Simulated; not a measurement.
# NdO3V, PBE: a self-consistent calculation at fixed positions

Program: an electronic-structure code (development build), plane waves with its own PAW datasets. The cell matches entry 4124859 of the Crystallography Open Database, at 1.002 times its volume per atom.

## Input

Lengths are in Å, energies in eV and positions fractional. Keys for the starting density, mixing and convergence are left out.

```yaml
crystal:
  lattice:
    - [3.892619, 0.0, 0.0]
    - [0.0, 3.892619, 0.0]
    - [0.0, 0.0, 3.892619]
  atoms:
    - { symbol: Nd, position: [0.0, 0.0, 0.0] }
    - { symbol: O, position: [0.5, 0.5, 0.0] }
    - { symbol: O, position: [0.0, 0.5, 0.5] }
    - { symbol: O, position: [0.5, 0.0, 0.5] }
    - { symbol: V, position: [0.5, 0.5, 0.5] }
kpoints:
  mp_grid: { grid: [5, 5, 5], shift: [0.5, 0.5, 0.5] }
magnetization:
  spin_polarized: false
scf:
  occupations: { method: fermi_dirac }
  lower_state_search: "off"
hamiltonian:
  pseudopotentials: { kind: paw }
  xc: pbe
basis:
  ecutwfc: 420
```

## Result

- Free energy: -11950.6330 eV per cell, -2390.1266 eV per atom (its zero depends on the PAW datasets)
- Energy extrapolated to zero smearing: -11950.3199 eV per cell
- Valence electrons: 45
- k-points at the start of the run: 10
- Spin: not polarised

Electrons near each atom are the smooth valence density's integral over a sphere (radii in Å: Nd 1.40, O 0.95, V 1.40). The spheres may overlap, only waves up to 11 Å⁻¹ are summed, and the values aren't ionic charges.

| Atom | Electrons |
|---|---|
| Nd 1 | 11.45 |
| O 2 | 5.72 |
| O 3 | 5.72 |
| O 4 | 5.72 |
| V 5 | 13.38 |

Long-wave Fourier components of the smooth valence density, as the integral over the cell of the density times exp(-iG·r), in electrons:

| h k l | d, Å | Re | Im |
|---|---|---|---|
| 0 0 1 | 3.893 | -6.17 | 0.00 |
| 0 1 0 | 3.893 | -6.17 | 0.00 |
| 1 0 0 | 3.893 | -6.17 | 0.00 |
| 0 1 1 | 2.752 | 9.39 | 0.00 |
| 0 1 -1 | 2.752 | 9.39 | 0.00 |
| 1 0 1 | 2.752 | 9.39 | 0.00 |
| 1 0 -1 | 2.752 | 9.39 | 0.00 |
| 1 1 0 | 2.752 | 9.39 | 0.00 |
| 1 -1 0 | 2.752 | 9.39 | 0.00 |
| 1 1 1 | 2.247 | 8.27 | 0.00 |
| 1 1 -1 | 2.247 | 8.27 | 0.00 |
| 1 -1 1 | 2.247 | 8.27 | 0.00 |
| 1 -1 -1 | 2.247 | 8.27 | 0.00 |
| 0 0 2 | 1.946 | 17.2 | 0.00 |

This state isn't known to be the ground state. Spin polarisation was switched off, and a magnetic state may lie much lower.
